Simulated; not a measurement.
# Ag2WSi2, PBEsol: a self-consistent calculation at fixed positions

Program: an electronic-structure code (development build), plane waves with its own PAW datasets. The cell is disordered. It was generated, and needn't be a real material.

## Input

Lengths are in Å, energies in eV and positions fractional. Keys for the starting density, mixing and convergence are left out.

```yaml
crystal:
  lattice:
    - [4.168441, -0.046071, -0.313216]
    - [-0.432836, 4.634679, 0.668389]
    - [0.565581, 0.078478, 4.371848]
  atoms:
    - { symbol: Ag, position: [0.603027, 0.618231, 0.361634] }
    - { symbol: Ag, position: [0.996593, 0.826363, 0.763985] }
    - { symbol: W, position: [0.071718, 0.310329, 0.141461] }
    - { symbol: Si, position: [0.544697, 0.047589, 0.98317] }
    - { symbol: Si, position: [0.495527, 0.091875, 0.482132] }
kpoints:
  mp_grid: { grid: [4, 4, 4], shift: [0.0, 0.5, 0.0] }
magnetization:
  spin_polarized: false
scf:
  occupations: { method: fermi_dirac, width: 0.0128 }
  lower_state_search: "off"
hamiltonian:
  pseudopotentials: { kind: paw }
  xc: pbesol
basis:
  ecutwfc: 420
```

## Result

- Free energy: -26539.5867 eV per cell, -5307.9173 eV per atom (its zero depends on the PAW datasets)
- Energy extrapolated to zero smearing: -26539.5859 eV per cell
- Valence electrons: 60
- k-points at the start of the run: 32
- Spin: not polarised

Electrons near each atom are the smooth valence density's integral over a sphere (radii in Å: Ag 1.40, W 1.40, Si 1.40). The spheres may overlap, only waves up to 11 Å⁻¹ are summed, and the values aren't ionic charges.

| Atom | Electrons |
|---|---|
| Ag 1 | 18.38 |
| Ag 2 | 18.29 |
| W 3 | 12.32 |
| Si 4 | 3.96 |
| Si 5 | 4.01 |

Long-wave Fourier components of the smooth valence density, as its integral over the cell times exp(-iG·r), in electrons:

| h k l | d, Å | Re | Im |
|---|---|---|---|
| 0 1 0 | 4.617 | -3.98 | 12.9 |
| 0 0 1 | 4.350 | -2.24 | -4.28 |
| 1 0 0 | 4.143 | 7.82 | 5.69 |
| 0 1 1 | 3.442 | -5.84 | 6.95 |
| 1 -1 0 | 3.291 | 17.9 | -3.31 |
| 1 0 1 | 3.113 | 15.1 | 8.76 |
| 0 1 -1 | 2.948 | 14.7 | -23.1 |
| 1 1 0 | 2.911 | 0.86 | -4.75 |
| 1 0 -1 | 2.899 | 8.40 | -21.1 |
| 1 -1 -1 | 2.694 | -22.5 | 6.39 |
| 1 1 1 | 2.603 | -25.2 | 12.3 |
| 1 -1 1 | 2.560 | 8.52 | -1.02 |
| 0 2 0 | 2.308 | -8.20 | 1.05 |
| 1 1 -1 | 2.270 | 15.6 | -0.91 |

This state isn't known to be the ground state.
